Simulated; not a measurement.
# Pd2Sb2Mn2, PBEsol: a self-consistent calculation at fixed positions

Program: an electronic-structure code (development build), plane waves with its own PAW datasets. The cell is strained, with displaced atoms. It was generated, and needn't be a real material.

## Input

Lengths are in Å, energies in eV and positions fractional. Keys for the starting density, mixing and convergence are left out.

```yaml
crystal:
  lattice:
    - [-3.054831, 0.080264, 3.100956]
    - [3.116603, 0.013325, 3.162728]
    - [-0.06694, 6.269785, 0.093589]
  atoms:
    - { symbol: Pd, position: [0.978402, 0.008106, 0.506171] }
    - { symbol: Pd, position: [0.528576, 0.514987, 0.00708] }
    - { symbol: Sb, position: [0.960402, 0.04606, 0.023222] }
    - { symbol: Sb, position: [0.500543, 0.465568, 0.508403] }
    - { symbol: Mn, position: [0.026308, 0.5362, 0.260866] }
    - { symbol: Mn, position: [0.470055, 0.990536, 0.758874] }
kpoints:
  mp_grid: { grid: [4, 4, 3], shift: [0.5, 0.5, 0.5] }
magnetization:
  spin_polarized: false
scf:
  occupations: { method: fermi_dirac }
  lower_state_search: "off"
hamiltonian:
  pseudopotentials: { kind: paw }
  xc: pbesol
basis:
  ecutwfc: 420
```

## Result

- Free energy: -34364.9483 eV per cell, -5727.4914 eV per atom (its zero depends on the PAW datasets)
- Energy extrapolated to zero smearing: -34364.7461 eV per cell
- Valence electrons: 96
- k-points at the start of the run: 24
- Spin: not polarised

Electrons near each atom are the smooth valence density's integral over a sphere (radii in Å: Pd 1.40, Sb 1.40, Mn 1.40). The spheres may overlap, only waves up to 11 Å⁻¹ are summed, and the values aren't ionic charges.

| Atom | Electrons |
|---|---|
| Pd 1 | 17.18 |
| Pd 2 | 17.19 |
| Sb 3 | 13.11 |
| Sb 4 | 13.12 |
| Mn 5 | 14.49 |
| Mn 6 | 14.42 |

Long-wave Fourier components of the smooth valence density, as its integral over the cell times exp(-iG·r), in electrons:

| h k l | d, Å | Re | Im |
|---|---|---|---|
| 0 0 1 | 6.267 | -0.29 | -1.28 |
| 0 1 0 | 4.440 | 0.12 | -1.51 |
| 1 0 0 | 4.350 | -0.19 | 2.97 |
| 1 0 1 | 3.636 | -6.92 | -20.5 |
| 0 1 1 | 3.632 | -3.67 | 22.9 |
| 0 1 -1 | 3.613 | -7.05 | -20.7 |
| 1 0 -1 | 3.514 | -8.11 | 26.1 |
| 0 0 2 | 3.133 | 20.6 | -2.95 |
| 1 1 0 | 3.130 | 21.4 | 0.80 |
| 1 -1 0 | 3.085 | 19.0 | 1.82 |
| 1 1 1 | 2.835 | 5.73 | -7.76 |
| 1 -1 1 | 2.792 | 0.52 | 2.36 |
| 1 1 -1 | 2.767 | -5.97 | -5.04 |
| 1 -1 -1 | 2.744 | -2.01 | 3.56 |

This state isn't known to be the ground state.
